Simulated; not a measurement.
# S8I2Cs2, r2SCAN: a self-consistent calculation at fixed positions

Program: an electronic-structure code (development build), plane waves with its own PAW datasets. The cell is a known structure type with other elements put in, at an estimated volume. It was generated, and needn't be a real material.

## Input

Lengths are in Å, energies in eV and positions fractional. Keys for the starting density, mixing and convergence are left out.

```yaml
crystal:
  lattice:
    - [0.0, 6.695918, 0.0]
    - [6.695918, 0.0, 0.0]
    - [3.347959, 3.347959, -8.628082]
  atoms:
    - { symbol: S, position: [0.6692, 0.4387, 0.123] }
    - { symbol: S, position: [0.1887, 0.4578, 0.623] }
    - { symbol: S, position: [0.2078, 0.4383, 0.123] }
    - { symbol: S, position: [0.1883, 0.9192, 0.623] }
    - { symbol: S, position: [0.0808, 0.8113, 0.377] }
    - { symbol: S, position: [0.5613, 0.7922, 0.877] }
    - { symbol: S, position: [0.5422, 0.8117, 0.377] }
    - { symbol: S, position: [0.5617, 0.3308, 0.877] }
    - { symbol: I, position: [0.5, 0.5, 0.0] }
    - { symbol: I, position: [0.25, 0.75, 0.5] }
    - { symbol: Cs, position: [0.0, 0.0, 0.0] }
    - { symbol: Cs, position: [0.75, 0.25, 0.5] }
kpoints:
  mp_grid: { grid: [3, 3, 2], shift: [0.5, 0.5, 0.5] }
magnetization:
  spin_polarized: false
scf:
  occupations: { method: fermi_dirac }
  lower_state_search: "off"
hamiltonian:
  pseudopotentials: { kind: paw }
  xc: r2scan
basis:
  ecutwfc: 500
```

## Result

- Free energy: -33648.9776 eV per cell, -2804.0815 eV per atom (its zero depends on the PAW datasets)
- Energy extrapolated to zero smearing: -33648.9776 eV per cell
- Valence electrons: 100
- k-points at the start of the run: 9
- Spin: not polarised

Electrons near each atom are the smooth valence density's integral over a sphere (radii in Å: S 1.32, I 1.40, Cs 1.40). The spheres may overlap, only waves up to 11 Å⁻¹ are summed, and the values aren't ionic charges.

| Atom | Electrons |
|---|---|
| S 1 | 6.11 |
| S 2 | 6.11 |
| S 3 | 6.11 |
| S 4 | 6.11 |
| S 5 | 6.11 |
| S 6 | 6.11 |
| S 7 | 6.11 |
| S 8 | 6.11 |
| I 9 | 17.67 |
| I 10 | 17.67 |
| Cs 11 | 6.67 |
| Cs 12 | 6.67 |

Long-wave Fourier components of the smooth valence density, as its integral over the cell times exp(-iG·r), in electrons:

| h k l | d, Å | Re | Im |
|---|---|---|---|
| 0 1 0 | 6.242 | -15.1 | 15.1 |
| 0 1 1 | 6.242 | -15.1 | -15.1 |
| 1 0 0 | 6.242 | -15.1 | -15.1 |
| 1 0 1 | 6.242 | -15.1 | 15.1 |
| 0 1 2 | 4.363 | -17.8 | 17.8 |
| 0 1 -1 | 4.363 | -17.8 | -17.8 |
| 1 0 2 | 4.363 | -17.8 | -17.8 |
| 1 0 -1 | 4.363 | -17.8 | 17.8 |
| 0 0 2 | 4.314 | 36.3 | 0.00 |
| 1 1 0 | 4.151 | 37.0 | 0.00 |
| 1 1 2 | 4.151 | 37.0 | 0.00 |
| 1 -1 1 | 4.151 | 37.0 | 0.00 |
| 1 -1 -1 | 4.151 | 37.0 | 0.00 |
| 0 2 1 | 3.348 | 28.8 | 0.00 |

This state isn't known to be the ground state.
